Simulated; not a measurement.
# Eu6N4, r2SCAN: a self-consistent calculation at fixed positions

Program: an electronic-structure code (development build), plane waves with its own PAW datasets. The cell is a known structure type with other elements put in, then strained and with its atoms displaced. It was generated, and needn't be a real material.

## Input

Lengths are in Å, energies in eV and positions fractional. Keys for the starting density, mixing and convergence are left out.

```yaml
crystal:
  lattice:
    - [-0.083512, 5.272535, 3.747804]
    - [6.162558, 0.140997, 3.380566]
    - [0.212121, 5.137446, -3.537937]
  atoms:
    - { symbol: Eu, position: [0.443901, 0.253415, 0.446189] }
    - { symbol: Eu, position: [0.79957, 0.229628, 0.800739] }
    - { symbol: Eu, position: [0.557745, 0.731418, 0.567274] }
    - { symbol: Eu, position: [0.196033, 0.737397, 0.186757] }
    - { symbol: "N", position: [0.799359, 0.982483, 0.478108] }
    - { symbol: "N", position: [0.478772, 0.537935, 0.778735] }
    - { symbol: "N", position: [0.250566, 9.5e-05, 0.492258] }
    - { symbol: "N", position: [0.506431, 0.489368, 0.232809] }
    - { symbol: Eu, position: [0.118001, 0.245232, 0.147192] }
    - { symbol: Eu, position: [0.857478, 0.773914, 0.859109] }
kpoints:
  mp_grid: { grid: [3, 3, 4], shift: [0.0, 0.0, 0.5] }
magnetization:
  spin_polarized: false
scf:
  occupations: { method: fermi_dirac }
  lower_state_search: standard
hamiltonian:
  pseudopotentials: { kind: paw }
  xc: r2scan
basis:
  ecutwfc: 500
```

## Result

- Free energy: -54181.5375 eV per cell, -5418.1538 eV per atom (its zero depends on the PAW datasets)
- Energy extrapolated to zero smearing: -54181.2591 eV per cell
- Valence electrons: 122
- k-points at the start of the run: 18
- Spin: not polarised

Electrons near each atom are the smooth valence density's integral over a sphere (radii in Å: Eu 1.40, N 1.02). The spheres may overlap, only waves up to 11 Å⁻¹ are summed, and the values aren't ionic charges.

| Atom | Electrons |
|---|---|
| Eu 1 | 14.71 |
| Eu 2 | 14.73 |
| Eu 3 | 14.84 |
| Eu 4 | 14.78 |
| N 5 | 4.65 |
| N 6 | 4.75 |
| N 7 | 4.60 |
| N 8 | 4.66 |
| Eu 9 | 14.69 |
| Eu 10 | 14.71 |

Long-wave Fourier components of the smooth valence density, as its integral over the cell times exp(-iG·r), in electrons:

| h k l | d, Å | Re | Im |
|---|---|---|---|
| 0 1 0 | 6.293 | 1.43 | 1.18 |
| 1 0 0 | 5.587 | -6.22 | 1.07 |
| 0 0 1 | 5.475 | -6.93 | 0.21 |
| 1 1 0 | 5.356 | 10.1 | 1.98 |
| 1 0 1 | 5.201 | -6.67 | -2.21 |
| 0 1 -1 | 5.144 | 0.17 | -1.16 |
| 1 1 1 | 4.062 | 6.95 | 2.24 |
| 1 -1 1 | 3.958 | -11.9 | 5.16 |
| 1 1 -1 | 3.631 | 2.71 | 0.33 |
| 0 1 1 | 3.548 | -12.1 | 3.29 |
| 1 -1 0 | 3.542 | 14.8 | 4.44 |
| 1 2 0 | 3.368 | -9.09 | 2.28 |
| 0 2 -1 | 3.284 | -8.60 | 2.04 |
| 1 0 -1 | 3.264 | 58.5 | 2.46 |

This state isn't known to be the ground state.
